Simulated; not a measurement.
# Er4Ni4S8, a composed functional +U: a self-consistent calculation at fixed positions

Program: an electronic-structure code (development build), plane waves with its own PAW datasets. The cell is a known structure type with other elements put in, at an estimated volume. It was generated, and needn't be a real material.

## Input

Lengths are in Å, energies in eV and positions fractional. Keys for the starting density, mixing and convergence are left out.

```yaml
crystal:
  lattice:
    - [13.272514, 0.0, 0.0]
    - [0.0, 3.93986, 0.0]
    - [0.0, 0.0, 6.240845]
  atoms:
    - { symbol: Er, position: [0.13475, 0.25, 0.4937], spin: 3.0 }
    - { symbol: Er, position: [0.36525, 0.75, 0.9937], spin: 3.0 }
    - { symbol: Er, position: [0.63475, 0.25, 0.0063], spin: 3.0 }
    - { symbol: Er, position: [0.86525, 0.75, 0.5063], spin: 3.0 }
    - { symbol: Ni, position: [0.4466, 0.25, 0.3901], spin: 2.0 }
    - { symbol: Ni, position: [0.0534, 0.75, 0.8901], spin: 2.0 }
    - { symbol: Ni, position: [0.9466, 0.25, 0.1099], spin: 2.0 }
    - { symbol: Ni, position: [0.5534, 0.75, 0.6099], spin: 2.0 }
    - { symbol: S, position: [0.2921, 0.25, 0.2287] }
    - { symbol: S, position: [0.2079, 0.75, 0.7287] }
    - { symbol: S, position: [0.7921, 0.25, 0.2713] }
    - { symbol: S, position: [0.7079, 0.75, 0.7713] }
    - { symbol: S, position: [0.4617, 0.25, 0.7607] }
    - { symbol: S, position: [0.0383, 0.75, 0.2607] }
    - { symbol: S, position: [0.9617, 0.25, 0.7393] }
    - { symbol: S, position: [0.5383, 0.75, 0.2393] }
kpoints:
  mp_grid: { grid: [2, 5, 3], shift: [0.0, 0.0, 0.0] }
magnetization:
  spin_polarized: true
scf:
  occupations: { method: cold, width: 0.0166 }
hamiltonian:
  pseudopotentials: { kind: paw }
  xc: { exchange: r2scan, correlation: pbesol }
  hubbard:
    sites: [{ species: Ni, l: d, u_eff: 5.22 }]
    projectors: all-electron-ortho-atomic
basis:
  ecutwfc: 500
```

## Result

- Free energy: -79132.7093 eV per cell, -4945.7943 eV per atom (its zero depends on the PAW datasets)
- Energy extrapolated to zero smearing: -79132.7093 eV per cell
- Valence electrons: 208
- k-points at the start of the run: 16 (the crystal's symmetry wasn't imposed)
- Spin: collinear

Electrons near each atom are the smooth valence density's integral over a sphere (radii in Å: Er 1.40, Ni 1.38, S 1.32). The spheres may overlap, only waves up to 11 Å⁻¹ are summed, and the values aren't ionic charges. The spin moments are the program's own, from other spheres that don't overlap.

| Atom | Electrons | Spin moment, μB |
|---|---|---|
| Er 1 | 19.78 | 2.95 |
| Er 2 | 19.78 | 2.95 |
| Er 3 | 19.78 | 2.95 |
| Er 4 | 19.78 | 2.95 |
| Ni 5 | 17.50 | 0.95 |
| Ni 6 | 17.50 | 0.95 |
| Ni 7 | 17.50 | 0.95 |
| Ni 8 | 17.50 | 0.95 |
| S 9 | 5.56 | 0.00 |
| S 10 | 5.56 | 0.00 |
| S 11 | 5.56 | 0.00 |
| S 12 | 5.56 | 0.00 |
| S 13 | 5.56 | 0.01 |
| S 14 | 5.56 | 0.01 |
| S 15 | 5.56 | 0.01 |
| S 16 | 5.56 | 0.01 |

Long-wave Fourier components of the smooth valence density, as its integral over the cell times exp(-iG·r), in electrons:

| h k l | d, Å | Re | Im |
|---|---|---|---|
| 2 0 0 | 6.636 | 43.4 | 0.00 |
| 1 0 1 | 5.648 | -4.10 | 0.00 |
| 1 0 -1 | 5.648 | -4.10 | 0.00 |
| 2 0 1 | 4.546 | 22.9 | 0.00 |
| 2 0 -1 | 4.546 | -22.9 | 0.00 |
| 3 0 1 | 3.609 | 77.2 | 0.00 |
| 3 0 -1 | 3.609 | 77.2 | 0.00 |
| 2 1 0 | 3.388 | -12.9 | 0.00 |
| 2 -1 0 | 3.388 | 12.9 | 0.00 |
| 0 1 1 | 3.332 | -38.7 | 0.01 |
| 0 1 -1 | 3.332 | 38.7 | -0.01 |
| 4 0 0 | 3.318 | -33.0 | 0.00 |
| 1 1 1 | 3.231 | 57.4 | -0.01 |
| 1 1 -1 | 3.231 | 57.4 | -0.01 |

This state isn't known to be the ground state. An open f shell has many self-consistent states, and a run often ends in a higher one.
